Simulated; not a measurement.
# GdPd5, PBE: a self-consistent calculation at fixed positions

Program: an electronic-structure code (development build), plane waves with its own PAW datasets. The cell is a known structure type with other elements put in, then strained and with its atoms displaced. It was generated, and needn't be a real material.

## Input

Lengths are in Å, energies in eV and positions fractional. Keys for the starting density, mixing and convergence are left out.

```yaml
crystal:
  lattice:
    - [5.21934, 0.025172, -0.021275]
    - [-2.587871, 4.515623, -0.071135]
    - [-0.017726, -0.078673, 4.393116]
  atoms:
    - { symbol: Gd, position: [0.982816, 0.990099, 0.020116] }
    - { symbol: Pd, position: [0.488718, 0.997963, 0.497928] }
    - { symbol: Pd, position: [0.492939, 0.49848, 0.494629] }
    - { symbol: Pd, position: [0.001609, 0.492142, 0.50672] }
    - { symbol: Pd, position: [0.329417, 0.661369, 0.006984] }
    - { symbol: Pd, position: [0.685176, 0.335095, 0.986744] }
kpoints:
  mp_grid: { grid: [4, 4, 4], shift: [0.5, 0.0, 0.5] }
magnetization:
  spin_polarized: false
scf:
  occupations: { method: fermi_dirac }
  lower_state_search: "off"
hamiltonian:
  pseudopotentials: { kind: paw }
  xc: pbe
basis:
  ecutwfc: 420
```

## Result

- Free energy: -44192.0071 eV per cell, -7365.3345 eV per atom (its zero depends on the PAW datasets)
- Energy extrapolated to zero smearing: -44191.4768 eV per cell
- Valence electrons: 108
- k-points at the start of the run: 32
- Spin: not polarised

Electrons near each atom are the smooth valence density's integral over a sphere (radii in Å: Gd 1.40, Pd 1.40). The spheres may overlap, only waves up to 11 Å⁻¹ are summed, and the values aren't ionic charges.

| Atom | Electrons |
|---|---|
| Gd 1 | 15.79 |
| Pd 2 | 17.49 |
| Pd 3 | 17.49 |
| Pd 4 | 17.52 |
| Pd 5 | 17.47 |
| Pd 6 | 17.45 |

Long-wave Fourier components of the smooth valence density, as its integral over the cell times exp(-iG·r), in electrons:

| h k l | d, Å | Re | Im |
|---|---|---|---|
| 1 0 0 | 4.540 | -13.9 | 0.23 |
| 0 1 0 | 4.526 | -16.3 | 0.01 |
| 1 -1 0 | 4.503 | -16.9 | 2.07 |
| 0 0 1 | 4.391 | -1.10 | -1.21 |
| 0 1 -1 | 3.210 | 9.05 | 3.03 |
| 1 0 -1 | 3.196 | 13.7 | 3.63 |
| 1 -1 1 | 3.161 | 11.2 | -1.64 |
| 1 -1 -1 | 3.126 | 8.46 | 3.29 |
| 1 0 1 | 3.118 | 10.9 | 2.68 |
| 0 1 1 | 3.096 | 11.6 | -0.74 |
| 1 1 0 | 2.623 | 19.2 | 0.13 |
| 2 -1 0 | 2.610 | 19.0 | 0.52 |
| 1 -2 0 | 2.602 | 19.2 | -3.38 |
| 1 1 -1 | 2.287 | 34.0 | 2.53 |

This state isn't known to be the ground state.
